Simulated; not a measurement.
# Al4O6, r2SCAN: a self-consistent calculation at fixed positions

Program: an electronic-structure code (development build), plane waves with its own PAW datasets. The cell is strained, with displaced atoms. It was generated, and needn't be a real material.

## Input

Lengths are in Å, energies in eV and positions fractional. Keys for the starting density, mixing and convergence are left out.

```yaml
crystal:
  lattice:
    - [4.697159, -0.002481, 0.002437]
    - [-2.350728, 4.090923, 0.002586]
    - [0.003652, -2.722451, 4.294975]
  atoms:
    - { symbol: Al, position: [0.361884, 0.724119, 0.050734] }
    - { symbol: Al, position: [0.214588, 0.360952, 0.465535] }
    - { symbol: Al, position: [0.651991, 0.278077, 0.924728] }
    - { symbol: Al, position: [0.861637, 0.715448, 0.575418] }
    - { symbol: O, position: [0.526342, 0.43229, 0.702775] }
    - { symbol: O, position: [0.225154, 0.796487, 0.774167] }
    - { symbol: O, position: [0.983954, 0.235087, 0.790757] }
    - { symbol: O, position: [0.444293, 0.496755, 0.243819] }
    - { symbol: O, position: [0.791667, 0.169367, 0.248763] }
    - { symbol: O, position: [0.086174, 0.868013, 0.268428] }
kpoints:
  mp_grid: { grid: [5, 5, 4], shift: [0.5, 0.5, 0.5] }
magnetization:
  spin_polarized: false
scf:
  occupations: { method: methfessel_paxton, width: 0.1076 }
  lower_state_search: "off"
hamiltonian:
  pseudopotentials: { kind: paw }
  xc: r2scan
basis:
  ecutwfc: 500
```

## Result

- Free energy: -5587.4053 eV per cell, -558.7405 eV per atom (its zero depends on the PAW datasets)
- Energy extrapolated to zero smearing: -5587.4053 eV per cell
- Valence electrons: 48
- k-points at the start of the run: 50
- Spin: not polarised

Electrons near each atom are the smooth valence density's integral over a sphere (radii in Å: Al 1.40, O 0.95). The spheres may overlap, only waves up to 11 Å⁻¹ are summed, and the values aren't ionic charges.

| Atom | Electrons |
|---|---|
| Al 1 | 4.39 |
| Al 2 | 5.46 |
| Al 3 | 3.67 |
| Al 4 | 3.72 |
| O 5 | 6.04 |
| O 6 | 6.04 |
| O 7 | 6.00 |
| O 8 | 5.98 |
| O 9 | 5.91 |
| O 10 | 5.92 |

Long-wave Fourier components of the smooth valence density, as its integral over the cell times exp(-iG·r), in electrons:

| h k l | d, Å | Re | Im |
|---|---|---|---|
| 0 0 1 | 4.298 | 0.18 | -0.16 |
| 0 1 -1 | 3.896 | 0.17 | 3.01 |
| 1 -1 0 | 3.886 | 1.70 | 0.35 |
| 1 0 0 | 3.885 | 1.51 | -3.36 |
| 0 1 0 | 3.456 | -2.66 | -2.91 |
| 1 -1 1 | 3.445 | -2.62 | -0.17 |
| 1 0 -1 | 3.439 | -2.42 | -0.51 |
| 1 0 1 | 2.529 | 4.68 | -0.37 |
| 0 1 -2 | 2.529 | 1.36 | -1.57 |
| 1 -1 -1 | 2.528 | -2.24 | 4.13 |
| 1 -2 1 | 2.359 | -11.8 | 1.21 |
| 1 1 -1 | 2.357 | -6.89 | 1.35 |
| 2 -1 0 | 2.349 | -12.5 | 1.57 |
| 0 1 1 | 2.183 | 1.67 | -2.57 |

This state isn't known to be the ground state.
